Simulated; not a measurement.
# Pt4Sb4Se3Te, r2SCAN: a self-consistent calculation at fixed positions

Program: an electronic-structure code (development build), plane waves with its own PAW datasets. The cell is a crystal's, with a point defect. It was generated, and needn't be a real material.

## Input

Lengths are in Å, energies in eV and positions fractional. Keys for the starting density, mixing and convergence are left out.

```yaml
crystal:
  lattice:
    - [6.463676, 0.010075, -0.046145]
    - [0.010075, 6.433387, -0.042208]
    - [-0.046145, -0.042208, 6.374366]
  atoms:
    - { symbol: Pt, position: [0.234442, 0.767124, 0.217259] }
    - { symbol: Pt, position: [0.199158, 0.265128, 0.694265] }
    - { symbol: Pt, position: [0.734259, 0.763549, 0.776945] }
    - { symbol: Pt, position: [0.771912, 0.246518, 0.231868] }
    - { symbol: Sb, position: [0.108012, 0.136177, 0.100371] }
    - { symbol: Sb, position: [0.340397, 0.899115, 0.629179] }
    - { symbol: Sb, position: [0.589178, 0.331042, 0.865843] }
    - { symbol: Sb, position: [0.882749, 0.663962, 0.358343] }
    - { symbol: Se, position: [0.641965, 0.85449, 0.125662] }
    - { symbol: Te, position: [0.869528, 0.131635, 0.62655] }
    - { symbol: Se, position: [0.113487, 0.637023, 0.865464] }
    - { symbol: Se, position: [0.3876, 0.359168, 0.397127] }
kpoints:
  mp_grid: { grid: [3, 3, 3], shift: [0.0, 0.0, 0.0] }
magnetization:
  spin_polarized: false
scf:
  occupations: { method: tetrahedron }
  lower_state_search: "off"
hamiltonian:
  pseudopotentials: { kind: paw }
  xc: r2scan
basis:
  ecutwfc: 500
```

## Result

- Free energy: -99574.7420 eV per cell, -8297.8952 eV per atom (its zero depends on the PAW datasets)
- Valence electrons: 196
- k-points at the start of the run: 14
- Spin: not polarised

Electrons near each atom are the smooth valence density's integral over a sphere (radii in Å: Pt 1.40, Sb 1.40, Se 1.40, Te 1.40). The spheres may overlap, only waves up to 11 Å⁻¹ are summed, and the values aren't ionic charges.

| Atom | Electrons |
|---|---|
| Pt 1 | 17.07 |
| Pt 2 | 17.45 |
| Pt 3 | 17.03 |
| Pt 4 | 17.12 |
| Sb 5 | 13.16 |
| Sb 6 | 13.09 |
| Sb 7 | 13.13 |
| Sb 8 | 13.15 |
| Se 9 | 15.24 |
| Te 10 | 14.44 |
| Se 11 | 15.09 |
| Se 12 | 15.09 |

Long-wave Fourier components of the smooth valence density, as its integral over the cell times exp(-iG·r), in electrons:

| h k l | d, Å | Re | Im |
|---|---|---|---|
| 1 0 0 | 6.463 | 9.25 | -0.23 |
| 0 1 0 | 6.433 | 7.42 | -1.37 |
| 0 0 1 | 6.373 | 2.81 | 2.29 |
| 1 0 -1 | 4.571 | -3.85 | 6.69 |
| 1 1 0 | 4.566 | -0.65 | 6.74 |
| 0 1 -1 | 4.558 | -2.69 | 13.0 |
| 1 -1 0 | 4.553 | 3.38 | 3.64 |
| 1 0 1 | 4.506 | 6.55 | 9.21 |
| 0 1 1 | 4.498 | 5.82 | 12.0 |
| 1 1 -1 | 3.747 | 2.84 | 17.5 |
| 1 -1 -1 | 3.706 | -4.31 | -11.5 |
| 1 -1 1 | 3.703 | -11.3 | 17.6 |
| 1 1 1 | 3.678 | 1.57 | -19.0 |
| 2 0 0 | 3.232 | -39.9 | -9.28 |

This state isn't known to be the ground state.
